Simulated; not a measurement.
# Ru8Nd4, PBE: a self-consistent calculation at fixed positions

Program: an electronic-structure code (development build), plane waves with its own PAW datasets. The cell is strained, with displaced atoms. It was generated, and needn't be a real material.

## Input

Lengths are in Å, energies in eV and positions fractional. Keys for the starting density, mixing and convergence are left out.

```yaml
crystal:
  lattice:
    - [-3.831516, 0.077833, 3.793073]
    - [3.907468, -0.025088, 3.869025]
    - [-0.102921, 7.606656, 0.052746]
  atoms:
    - { symbol: Ru, position: [0.008001, 0.202884, 0.65678] }
    - { symbol: Ru, position: [0.506311, 0.805808, 0.161362] }
    - { symbol: Ru, position: [0.229985, 0.51849, 0.816548] }
    - { symbol: Ru, position: [0.71381, 0.999922, 0.365408] }
    - { symbol: Ru, position: [0.247692, 0.032965, 0.36818] }
    - { symbol: Ru, position: [0.755505, 0.495459, 0.905165] }
    - { symbol: Ru, position: [0.989918, 0.732541, 0.592176] }
    - { symbol: Ru, position: [0.504782, 0.204707, 0.134993] }
    - { symbol: Nd, position: [0.013713, 0.008248, 0.025969] }
    - { symbol: Nd, position: [0.494787, 0.514104, 0.473915] }
    - { symbol: Nd, position: [0.005873, 0.493583, 0.279353] }
    - { symbol: Nd, position: [0.499692, 0.011641, 0.721217] }
kpoints:
  mp_grid: { grid: [4, 4, 3], shift: [0.5, 0.5, 0.5] }
magnetization:
  spin_polarized: false
scf:
  occupations: { method: fermi_dirac }
  lower_state_search: "off"
hamiltonian:
  pseudopotentials: { kind: paw }
  xc: pbe
basis:
  ecutwfc: 420
```

## Result

- Free energy: -76346.7328 eV per cell, -6362.2277 eV per atom (its zero depends on the PAW datasets)
- Energy extrapolated to zero smearing: -76345.7789 eV per cell
- Valence electrons: 184
- k-points at the start of the run: 24
- Spin: not polarised

Electrons near each atom are the smooth valence density's integral over a sphere (radii in Å: Ru 1.40, Nd 1.40). The spheres may overlap, only waves up to 11 Å⁻¹ are summed, and the values aren't ionic charges.

| Atom | Electrons |
|---|---|
| Ru 1 | 15.24 |
| Ru 2 | 15.80 |
| Ru 3 | 15.18 |
| Ru 4 | 15.70 |
| Ru 5 | 15.54 |
| Ru 6 | 14.97 |
| Ru 7 | 15.25 |
| Ru 8 | 15.64 |
| Nd 9 | 11.69 |
| Nd 10 | 11.78 |
| Nd 11 | 11.75 |
| Nd 12 | 11.67 |

Long-wave Fourier components of the smooth valence density, as its integral over the cell times exp(-iG·r), in electrons:

| h k l | d, Å | Re | Im |
|---|---|---|---|
| 0 0 1 | 7.604 | -8.97 | -7.34 |
| 0 1 0 | 5.498 | 10.8 | -2.23 |
| 1 0 0 | 5.389 | -0.73 | -0.81 |
| 0 1 -1 | 4.475 | -11.0 | 17.5 |
| 1 0 1 | 4.458 | -6.26 | 27.8 |
| 0 1 1 | 4.437 | -8.01 | -26.8 |
| 1 0 -1 | 4.338 | -15.2 | -16.7 |
| 1 -1 0 | 3.868 | -7.38 | -0.27 |
| 1 1 0 | 3.830 | -11.6 | -0.50 |
| 0 0 2 | 3.802 | -12.1 | -0.65 |
| 1 -1 1 | 3.486 | -8.10 | -0.73 |
| 1 1 1 | 3.441 | -0.47 | 0.89 |
| 1 -1 -1 | 3.410 | -0.61 | -6.56 |
| 1 1 -1 | 3.401 | 4.06 | -13.9 |

This state isn't known to be the ground state.
